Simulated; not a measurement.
# GeCu2S4Cd, PBEsol: a self-consistent calculation at fixed positions

Program: an electronic-structure code (development build), plane waves with its own PAW datasets. The cell is a known structure type with other elements put in, then strained and with its atoms displaced. It was generated, and needn't be a real material.

## Input

Lengths are in Å, energies in eV and positions fractional. Keys for the starting density, mixing and convergence are left out.

```yaml
crystal:
  lattice:
    - [0.025808, 5.696128, -0.025686]
    - [5.748256, 0.025808, 0.054835]
    - [2.834311, 2.885664, -5.47332]
  atoms:
    - { symbol: Ge, position: [0.514676, 0.500814, 0.994319] }
    - { symbol: Cu, position: [0.247466, 0.746409, 0.509451] }
    - { symbol: Cu, position: [0.771746, 0.251066, 0.493192] }
    - { symbol: S, position: [0.399001, 0.410917, 0.718338] }
    - { symbol: S, position: [0.598331, 0.15286, 0.266917] }
    - { symbol: S, position: [0.851103, 0.85775, 0.728133] }
    - { symbol: S, position: [0.11992, 0.577266, 0.280143] }
    - { symbol: Cd, position: [0.005163, 0.000953, 0.011424] }
kpoints:
  mp_grid: { grid: [4, 4, 4], shift: [0.5, 0.5, 0.0] }
magnetization:
  spin_polarized: false
scf:
  occupations: { method: fermi_dirac, width: 0.0185 }
  lower_state_search: "off"
hamiltonian:
  pseudopotentials: { kind: paw }
  xc: pbesol
basis:
  ecutwfc: 420
```

## Result

- Free energy: -29157.2161 eV per cell, -3644.6520 eV per atom (its zero depends on the PAW datasets)
- Energy extrapolated to zero smearing: -29157.2161 eV per cell
- Valence electrons: 96
- k-points at the start of the run: 32
- Spin: not polarised

Electrons near each atom are the smooth valence density's integral over a sphere (radii in Å: Ge 1.40, Cu 1.40, S 1.32, Cd 1.40). The spheres may overlap, only waves up to 11 Å⁻¹ are summed, and the values aren't ionic charges.

| Atom | Electrons |
|---|---|
| Ge 1 | 12.89 |
| Cu 2 | 18.45 |
| Cu 3 | 18.60 |
| S 4 | 5.27 |
| S 5 | 5.29 |
| S 6 | 5.32 |
| S 7 | 5.31 |
| Cd 8 | 18.57 |

Long-wave Fourier components of the smooth valence density, as the integral over the cell of the density times exp(-iG·r), in electrons:

| h k l | d, Å | Re | Im |
|---|---|---|---|
| 0 0 1 | 5.487 | -8.13 | -0.55 |
| 0 1 0 | 5.132 | 2.25 | -0.51 |
| 1 0 1 | 5.074 | 2.97 | -1.20 |
| 0 1 1 | 5.052 | 1.99 | -1.30 |
| 1 0 0 | 5.037 | 6.47 | 0.85 |
| 1 1 1 | 4.064 | -5.52 | -1.12 |
| 1 -1 0 | 4.027 | -5.36 | 1.02 |
| 1 -1 1 | 3.278 | 53.5 | 7.21 |
| 1 1 0 | 3.277 | 53.5 | 8.40 |
| 1 1 2 | 3.255 | 54.7 | -16.2 |
| 1 -1 -1 | 3.216 | 54.0 | -13.6 |
| 0 1 -1 | 3.113 | 8.21 | 1.06 |
| 1 0 2 | 3.091 | 4.20 | -1.90 |
| 1 0 -1 | 3.065 | 1.26 | 2.47 |

This state isn't known to be the ground state.
